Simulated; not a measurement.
# YbSe2Be, PBE +U: a self-consistent calculation at fixed positions

Program: an electronic-structure code (development build), plane waves with its own PAW datasets. The cell is a known structure type with other elements put in, then strained and with its atoms displaced. It was generated, and needn't be a real material.

## Input

Lengths are in Å, energies in eV and positions fractional. Keys for the starting density, mixing and convergence are left out.

```yaml
crystal:
  lattice:
    - [1.765191, 2.967488, -0.004606]
    - [-1.874233, 3.030444, 0.001073]
    - [0.025573, -2.003181, 6.579858]
  atoms:
    - { symbol: Yb, position: [0.508507, 0.497087, 0.496386], spin: 1.0 }
    - { symbol: Se, position: [0.228533, 0.230437, 0.693995] }
    - { symbol: Se, position: [0.78502, 0.7649, 0.312837] }
    - { symbol: Be, position: [0.988873, 0.994607, 0.998413] }
kpoints:
  mp_grid: { grid: [6, 6, 3], shift: [0.0, 0.5, 0.0] }
magnetization:
  spin_polarized: true
scf:
  occupations: { method: methfessel_paxton, width: 0.0205 }
hamiltonian:
  pseudopotentials: { kind: paw }
  xc: pbe
  hubbard:
    sites: [{ species: Yb, l: f, u_eff: 3.32 }]
    projectors: all-electron-ortho-atomic
basis:
  ecutwfc: 420
```

## Result

- Free energy: -24823.1903 eV per cell, -6205.7976 eV per atom (its zero depends on the PAW datasets)
- Energy extrapolated to zero smearing: -24823.1904 eV per cell
- Valence electrons: 58
- k-points at the start of the run: 54
- Spin: collinear
- Total spin moment of the cell: about 0.0 μB

Electrons near each atom are the smooth valence density's integral over a sphere (radii in Å: Yb 1.40, Se 1.40, Be 1.31). The spheres may overlap, only waves up to 11 Å⁻¹ are summed, and the values aren't ionic charges. The spin moments are the program's own, from other spheres that don't overlap.

| Atom | Electrons | Spin moment, μB |
|---|---|---|
| Yb 1 | 23.17 | -0.02 |
| Se 2 | 15.46 | -0.01 |
| Se 3 | 15.56 | 0.00 |
| Be 4 | 1.03 | 0.00 |

Eigenvalues of the Hubbard occupation matrices (spin up; spin down):

- Yb 1 4f: 0.95 0.96 0.97 0.99 0.99 0.99 0.99; 0.96 0.97 0.97 0.99 0.99 0.99 0.99

Long-wave Fourier components of the smooth valence density, as its integral over the cell times exp(-iG·r), in electrons:

| h k l | d, Å | Re | Im |
|---|---|---|---|
| 0 0 1 | 6.579 | -31.1 | -0.25 |
| 0 0 2 | 3.289 | 0.93 | 1.55 |
| 0 1 0 | 3.121 | -14.1 | -0.25 |
| 1 0 0 | 3.024 | -12.3 | 0.76 |
| 0 1 -1 | 3.008 | -4.19 | -0.83 |
| 1 1 -1 | 2.964 | -14.1 | 0.97 |
| 1 0 -1 | 2.927 | -4.53 | -0.77 |
| 1 1 0 | 2.867 | -3.97 | 0.04 |
| 0 1 1 | 2.664 | 33.3 | 0.51 |
| 1 0 1 | 2.598 | 31.9 | -1.52 |
| 1 1 -2 | 2.563 | 32.4 | -0.91 |
| 0 1 -2 | 2.464 | -3.01 | 1.03 |
| 1 0 -2 | 2.423 | -4.00 | 1.41 |
| 1 1 1 | 2.386 | -2.69 | -0.35 |

This state isn't known to be the ground state.
